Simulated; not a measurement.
# Si4Sb8, a composed functional: a self-consistent calculation at fixed positions

Program: an electronic-structure code (development build), plane waves with its own PAW datasets. The cell is a known structure type with other elements put in, at an estimated volume. It was generated, and needn't be a real material.

## Input

Lengths are in Å, energies in eV and positions fractional. Keys for the starting density, mixing and convergence are left out.

```yaml
crystal:
  lattice:
    - [6.475135, 0.0, 0.0]
    - [0.0, 6.475135, 0.0]
    - [0.0, 0.0, 6.475135]
  atoms:
    - { symbol: Si, position: [0.0, 0.0, 0.0] }
    - { symbol: Si, position: [0.5, 0.0, 0.5] }
    - { symbol: Si, position: [0.5, 0.5, 0.0] }
    - { symbol: Si, position: [0.0, 0.5, 0.5] }
    - { symbol: Sb, position: [0.38, 0.38, 0.38] }
    - { symbol: Sb, position: [0.12, 0.62, 0.88] }
    - { symbol: Sb, position: [0.88, 0.12, 0.62] }
    - { symbol: Sb, position: [0.62, 0.88, 0.12] }
    - { symbol: Sb, position: [0.62, 0.62, 0.62] }
    - { symbol: Sb, position: [0.88, 0.38, 0.12] }
    - { symbol: Sb, position: [0.12, 0.88, 0.38] }
    - { symbol: Sb, position: [0.38, 0.12, 0.88] }
kpoints:
  mp_grid: { grid: [3, 3, 3], shift: [0.0, 0.0, 0.0] }
magnetization:
  spin_polarized: false
scf:
  occupations: { method: tetrahedron }
  lower_state_search: "off"
hamiltonian:
  pseudopotentials: { kind: paw }
  xc: { exchange: { rpbe: 0.69, rpw86: 0.31 }, correlation: lda }
basis:
  ecutwfc: 420
```

## Result

- Free energy: -55129.3628 eV per cell, -4594.1136 eV per atom (its zero depends on the PAW datasets)
- Valence electrons: 136
- k-points at the start of the run: 4
- Spin: not polarised

Electrons near each atom are the smooth valence density's integral over a sphere (radii in Å: Si 1.40, Sb 1.40). The spheres may overlap, only waves up to 11 Å⁻¹ are summed, and the values aren't ionic charges.

| Atom | Electrons |
|---|---|
| Si 1 | 3.43 |
| Si 2 | 3.43 |
| Si 3 | 3.43 |
| Si 4 | 3.43 |
| Sb 5 | 13.30 |
| Sb 6 | 13.30 |
| Sb 7 | 13.30 |
| Sb 8 | 13.30 |
| Sb 9 | 13.30 |
| Sb 10 | 13.30 |
| Sb 11 | 13.30 |
| Sb 12 | 13.30 |

Long-wave Fourier components of the smooth valence density, as its integral over the cell times exp(-iG·r), in electrons:

| h k l | d, Å | Re | Im |
|---|---|---|---|
| 1 1 1 | 3.738 | -25.2 | 0.00 |
| 1 1 -1 | 3.738 | -25.2 | 0.00 |
| 1 -1 1 | 3.738 | -25.2 | 0.00 |
| 1 -1 -1 | 3.738 | -25.2 | 0.00 |
| 0 0 2 | 3.238 | 10.3 | 0.00 |
| 0 2 0 | 3.238 | 10.3 | 0.00 |
| 2 0 0 | 3.238 | 10.3 | 0.00 |
| 0 2 1 | 2.896 | 47.4 | 0.00 |
| 0 2 -1 | 2.896 | -47.4 | 0.00 |
| 1 0 2 | 2.896 | 47.4 | 0.00 |
| 1 0 -2 | 2.896 | -47.4 | 0.00 |
| 2 1 0 | 2.896 | 47.4 | 0.00 |
| 2 -1 0 | 2.896 | -47.4 | 0.00 |
| 1 1 2 | 2.643 | -31.8 | 0.00 |

This state isn't known to be the ground state.
